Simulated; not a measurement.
# ScPb, r2SCAN: a self-consistent calculation at fixed positions

Program: an electronic-structure code (development build), plane waves with its own PAW datasets. The cell is a known structure type with other elements put in, at an estimated volume, with no exact symmetry. It was generated, and needn't be a real material.

## Input

Lengths are in Å, energies in eV and positions fractional. Keys for the starting density, mixing and convergence are left out.

```yaml
crystal:
  lattice:
    - [3.67858097, -0.00589621, -0.02659315]
    - [-0.00589621, 3.70856869, 0.07481401]
    - [-0.02659315, 0.07481401, 3.64340483]
  atoms:
    - { symbol: Sc, position: [0.505015, 0.507513, 0.538722] }
    - { symbol: Pb, position: [0.003414, 0.03839, 0.952061] }
kpoints:
  mp_grid: { grid: [5, 5, 5], shift: [0.0, 0.0, 0.0] }
magnetization:
  spin_polarized: false
scf:
  occupations: { method: fermi_dirac }
  lower_state_search: "off"
hamiltonian:
  pseudopotentials: { kind: paw }
  xc: r2scan
basis:
  ecutwfc: 500
```

## Result

- Free energy: -14061.9920 eV per cell, -7030.9960 eV per atom (its zero depends on the PAW datasets)
- Energy extrapolated to zero smearing: -14061.9496 eV per cell
- Valence electrons: 25
- k-points at the start of the run: 63
- Spin: not polarised

Electrons near each atom are the smooth valence density's integral over a sphere (radii in Å: Sc 1.40, Pb 1.40). The spheres may overlap, only waves up to 11 Å⁻¹ are summed, and the values aren't ionic charges.

| Atom | Electrons |
|---|---|
| Sc 1 | 9.42 |
| Pb 2 | 12.21 |

Long-wave Fourier components of the smooth valence density, as its integral over the cell times exp(-iG·r), in electrons:

| h k l | d, Å | Re | Im |
|---|---|---|---|
| 0 1 0 | 3.706 | 1.52 | -1.85 |
| 1 0 0 | 3.678 | 1.77 | 0.04 |
| 0 0 1 | 3.641 | 1.57 | 4.46 |
| 0 1 1 | 2.652 | 11.9 | -1.23 |
| 1 -1 0 | 2.614 | 11.7 | 1.47 |
| 1 1 0 | 2.607 | 11.6 | -2.08 |
| 1 0 -1 | 2.607 | 11.4 | -0.85 |
| 1 0 1 | 2.569 | 11.2 | 0.24 |
| 0 1 -1 | 2.546 | 10.5 | -2.11 |
| 1 -1 -1 | 2.164 | 0.43 | -1.55 |
| 1 1 1 | 2.138 | 0.47 | 1.59 |
| 1 1 -1 | 2.102 | -0.49 | -3.15 |
| 1 -1 1 | 2.086 | -0.36 | 3.21 |
| 0 2 0 | 1.853 | 6.90 | -2.04 |

This state isn't known to be the ground state.
